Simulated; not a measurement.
# Sr2N4H14O6HfNa2, r2SCAN: a self-consistent calculation at fixed positions

Program: an electronic-structure code (development build), plane waves with its own PAW datasets. The cell is a stack of two films. It was generated, and needn't be a real material.

## Input

Lengths are in Å, energies in eV and positions fractional. Keys for the starting density, mixing and convergence are left out.

```yaml
crystal:
  lattice:
    - [5.755205, 0.113763, 0.074952]
    - [2.695673, -5.555407, -0.003521]
    - [0.13814, 0.074325, 10.540387]
  atoms:
    - { symbol: Sr, position: [0.588043, 0.960451, 0.173454] }
    - { symbol: Sr, position: [0.290027, 0.546816, 0.051712] }
    - { symbol: "N", position: [0.786037, 0.556864, 0.057235] }
    - { symbol: "N", position: [0.676435, 0.777823, 0.427133] }
    - { symbol: "N", position: [0.09838, 0.944824, 0.165951] }
    - { symbol: "N", position: [0.386127, 0.337752, 0.291801] }
    - { symbol: H, position: [0.510058, 0.435333, 0.320189] }
    - { symbol: H, position: [0.018946, 0.093342, 0.118971] }
    - { symbol: H, position: [0.177656, 0.442181, 0.318564] }
    - { symbol: H, position: [0.076665, 0.973062, 0.279308] }
    - { symbol: H, position: [0.568775, 0.671774, 0.392832] }
    - { symbol: H, position: [0.992321, 0.151905, 0.433313] }
    - { symbol: H, position: [0.890737, 0.668227, 0.394982] }
    - { symbol: H, position: [0.855705, 0.409847, 0.103492] }
    - { symbol: O, position: [0.251361, 0.152057, 0.553662] }
    - { symbol: O, position: [0.167807, 0.041594, 0.816545] }
    - { symbol: O, position: [0.772634, 0.532209, 0.684946] }
    - { symbol: O, position: [0.658012, 0.104314, 0.745087] }
    - { symbol: O, position: [0.079763, 0.547276, 0.928318] }
    - { symbol: O, position: [0.13466, 0.742172, 0.613179] }
    - { symbol: Hf, position: [0.959298, 0.139278, 0.649221] }
    - { symbol: Na, position: [0.394004, 0.576329, 0.794868] }
    - { symbol: Na, position: [0.857027, 0.003425, 0.939049] }
    - { symbol: H, position: [0.355356, 0.234382, 0.590899] }
    - { symbol: H, position: [0.2415, 0.151635, 0.845236] }
    - { symbol: H, position: [0.871145, 0.605448, 0.709053] }
    - { symbol: H, position: [0.560013, 0.039054, 0.704944] }
    - { symbol: H, position: [0.996142, 0.445613, 0.894624] }
    - { symbol: H, position: [0.046211, 0.651152, 0.585581] }
kpoints:
  mp_grid: { grid: [4, 3, 2], shift: [0.0, 0.0, 0.0] }
magnetization:
  spin_polarized: false
scf:
  occupations: { method: methfessel_paxton, width: 0.0556 }
  lower_state_search: "off"
hamiltonian:
  pseudopotentials: { kind: paw }
  xc: r2scan
basis:
  ecutwfc: 500
```

## Result

- Free energy: -30995.5595 eV per cell, -1068.8124 eV per atom (its zero depends on the PAW datasets)
- Energy extrapolated to zero smearing: -30995.5595 eV per cell
- Valence electrons: 134
- k-points at the start of the run: 14
- Spin: not polarised

Electrons near each atom are the smooth valence density's integral over a sphere (radii in Å: Sr 1.40, N 1.02, H 0.66, O 0.95, Hf 1.40, Na 1.40). The spheres may overlap, only waves up to 11 Å⁻¹ are summed, and the values aren't ionic charges.

| Atom | Electrons |
|---|---|
| Sr 1 | 8.06 |
| Sr 2 | 8.78 |
| N 3 | 4.91 |
| N 4 | 4.78 |
| N 5 | 5.13 |
| N 6 | 4.96 |
| H 7 | 0.75 |
| H 8 | 1.06 |
| H 9 | 0.79 |
| H 10 | 0.67 |
| H 11 | 0.78 |
| H 12 | 0.53 |
| H 13 | 0.75 |
| H 14 | 1.08 |
| O 15 | 5.83 |
| O 16 | 5.86 |
| O 17 | 5.90 |
| O 18 | 5.95 |
| O 19 | 6.00 |
| O 20 | 5.84 |
| Hf 21 | 24.06 |
| Na 22 | 8.34 |
| Na 23 | 8.34 |
| H 24 | 0.93 |
| H 25 | 1.00 |
| H 26 | 1.25 |
| H 27 | 1.15 |
| H 28 | 0.95 |
| H 29 | 1.09 |

Long-wave Fourier components of the smooth valence density, as its integral over the cell times exp(-iG·r), in electrons:

| h k l | d, Å | Re | Im |
|---|---|---|---|
| 0 0 1 | 10.537 | 2.14 | 31.4 |
| 0 1 0 | 5.607 | 14.0 | -8.05 |
| 0 0 2 | 5.269 | -11.7 | -26.6 |
| 1 0 0 | 5.226 | 23.5 | -1.01 |
| 1 1 0 | 5.010 | 17.5 | -0.46 |
| 0 1 -1 | 4.978 | -24.4 | 5.40 |
| 0 1 1 | 4.923 | 1.85 | 18.9 |
| 1 0 1 | 4.737 | -7.37 | 21.0 |
| 1 0 -1 | 4.628 | -2.79 | -24.4 |
| 1 1 1 | 4.553 | 11.4 | 40.0 |
| 1 1 -1 | 4.497 | -10.8 | -6.05 |
| 0 1 -2 | 3.865 | 1.68 | 22.2 |
| 0 1 2 | 3.814 | -18.7 | -2.56 |
| 1 0 2 | 3.766 | 13.2 | -19.7 |

This state isn't known to be the ground state.
